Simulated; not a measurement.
# Pd2Ca, LDA: a self-consistent calculation at fixed positions

Program: an electronic-structure code (development build), plane waves with its own PAW datasets. The cell is strained, with displaced atoms. It was generated, and needn't be a real material.

## Input

Lengths are in Å, energies in eV and positions fractional. Keys for the starting density, mixing and convergence are left out.

```yaml
crystal:
  lattice:
    - [-0.002192, 4.205755, -0.001736]
    - [4.209263, -0.002192, 0.004142]
    - [2.098714, 2.103802, -4.884982]
  atoms:
    - { symbol: Pd, position: [0.785759, 0.270547, 0.495348], spin: 1, spin_axis: [1.0, 0.0, 0.0] }
    - { symbol: Pd, position: [0.244476, 0.758852, 0.490014], spin: 1, spin_axis: [1.0, 0.0, 0.0] }
    - { symbol: Ca, position: [0.89829, 0.993187, 0.03632] }
kpoints:
  mp_grid: { grid: [5, 5, 4], shift: [0.0, 0.5, 0.0] }
magnetization:
  noncollinear: true
  spin_orbit: false
  spin_spiral: { q: [0.2, 0.0, 0.0] }
scf:
  occupations: { method: fermi_dirac }
hamiltonian:
  pseudopotentials: { kind: paw }
  xc: lda
basis:
  ecutwfc: 420
```

## Result

- Free energy: -15461.2317 eV per cell, -5153.7439 eV per atom (its zero depends on the PAW datasets)
- Energy extrapolated to zero smearing: -15461.2011 eV per cell
- Valence electrons: 46
- k-points at the start of the run: 51
- Spin: spinor wavefunctions, with every site's spin moment under 0.01 μB

Electrons near each atom are the smooth valence density's integral over a sphere (radii in Å: Pd 1.40, Ca 1.40). The spheres may overlap, only waves up to 11 Å⁻¹ are summed, and the values aren't ionic charges.

| Atom | Electrons |
|---|---|
| Pd 1 | 17.05 |
| Pd 2 | 17.06 |
| Ca 3 | 8.36 |

Long-wave Fourier components of the smooth valence density, as its integral over the cell times exp(-iG·r), in electrons:

| h k l | d, Å | Re | Im |
|---|---|---|---|
| 0 0 1 | 4.886 | -23.0 | -3.15 |
| 0 1 0 | 3.869 | 5.66 | 0.39 |
| 1 0 1 | 3.864 | 2.08 | 2.85 |
| 0 1 1 | 3.863 | 8.02 | -1.30 |
| 1 0 0 | 3.862 | 8.85 | 3.63 |
| 1 -1 0 | 2.977 | -18.4 | 3.23 |
| 1 1 1 | 2.974 | -17.4 | 5.68 |
| 0 1 -1 | 2.579 | 5.05 | 1.25 |
| 1 0 2 | 2.576 | 8.06 | 0.84 |
| 1 0 -1 | 2.574 | 0.87 | 3.99 |
| 0 1 2 | 2.574 | 2.99 | -1.95 |
| 1 -1 1 | 2.544 | 24.4 | 2.64 |
| 1 1 0 | 2.541 | 23.1 | -0.66 |
| 1 -1 -1 | 2.540 | 23.2 | 2.55 |

This state isn't known to be the ground state.
